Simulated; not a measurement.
# Nb2Rb2Br6, r2SCAN: a self-consistent calculation at fixed positions

Program: an electronic-structure code (development build), plane waves with its own PAW datasets. The cell is a known structure type with other elements put in, at an estimated volume. It was generated, and needn't be a real material.

## Input

Lengths are in Å, energies in eV and positions fractional. Keys for the starting density, mixing and convergence are left out.

```yaml
crystal:
  lattice:
    - [7.403551, 0.0, 0.0]
    - [-3.701775, 6.411667, 0.0]
    - [0.0, 0.0, 6.276228]
  atoms:
    - { symbol: Nb, position: [0.0, 0.0, 0.0] }
    - { symbol: Nb, position: [0.0, 0.0, 0.5] }
    - { symbol: Rb, position: [0.3333, 0.6667, 0.75] }
    - { symbol: Rb, position: [0.6666, 0.3333, 0.25] }
    - { symbol: Br, position: [0.1666, 0.3332, 0.25] }
    - { symbol: Br, position: [0.8334, 0.1666, 0.75] }
    - { symbol: Br, position: [0.6668, 0.8334, 0.25] }
    - { symbol: Br, position: [0.8334, 0.6668, 0.75] }
    - { symbol: Br, position: [0.1666, 0.8334, 0.25] }
    - { symbol: Br, position: [0.3332, 0.1666, 0.75] }
kpoints:
  mp_grid: { grid: [3, 3, 3], shift: [0.0, 0.0, 0.5] }
magnetization:
  spin_polarized: false
scf:
  occupations: { method: fermi_dirac }
  lower_state_search: "off"
hamiltonian:
  pseudopotentials: { kind: paw }
  xc: r2scan
basis:
  ecutwfc: 500
```

## Result

- Free energy: -32451.5521 eV per cell, -3245.1552 eV per atom (its zero depends on the PAW datasets)
- Energy extrapolated to zero smearing: -32451.3289 eV per cell
- Valence electrons: 86
- k-points at the start of the run: 8
- Spin: not polarised

Electrons near each atom are the smooth valence density's integral over a sphere (radii in Å: Nb 1.40, Rb 1.40, Br 1.40). The spheres may overlap, only waves up to 11 Å⁻¹ are summed, and the values aren't ionic charges.

| Atom | Electrons |
|---|---|
| Nb 1 | 11.34 |
| Nb 2 | 11.34 |
| Rb 3 | 7.44 |
| Rb 4 | 7.44 |
| Br 5 | 6.21 |
| Br 6 | 6.21 |
| Br 7 | 6.21 |
| Br 8 | 6.21 |
| Br 9 | 6.21 |
| Br 10 | 6.21 |

Long-wave Fourier components of the smooth valence density, as its integral over the cell times exp(-iG·r), in electrons:

| h k l | d, Å | Re | Im |
|---|---|---|---|
| 0 1 0 | 6.412 | 20.6 | 0.00 |
| 1 0 0 | 6.412 | 20.6 | 0.00 |
| 1 -1 0 | 6.412 | 20.6 | 0.00 |
| 0 1 1 | 4.485 | -2.20 | 0.00 |
| 0 1 -1 | 4.485 | 2.20 | 0.00 |
| 1 0 1 | 4.485 | 2.20 | 0.00 |
| 1 0 -1 | 4.485 | -2.20 | 0.00 |
| 1 -1 1 | 4.485 | -2.20 | 0.00 |
| 1 -1 -1 | 4.485 | 2.20 | 0.00 |
| 1 1 0 | 3.702 | 19.0 | 0.00 |
| 1 -2 0 | 3.702 | 19.0 | 0.00 |
| 2 -1 0 | 3.702 | 19.0 | 0.01 |
| 0 2 0 | 3.206 | 0.52 | 0.00 |
| 2 0 0 | 3.206 | 0.53 | 0.00 |

This state isn't known to be the ground state.
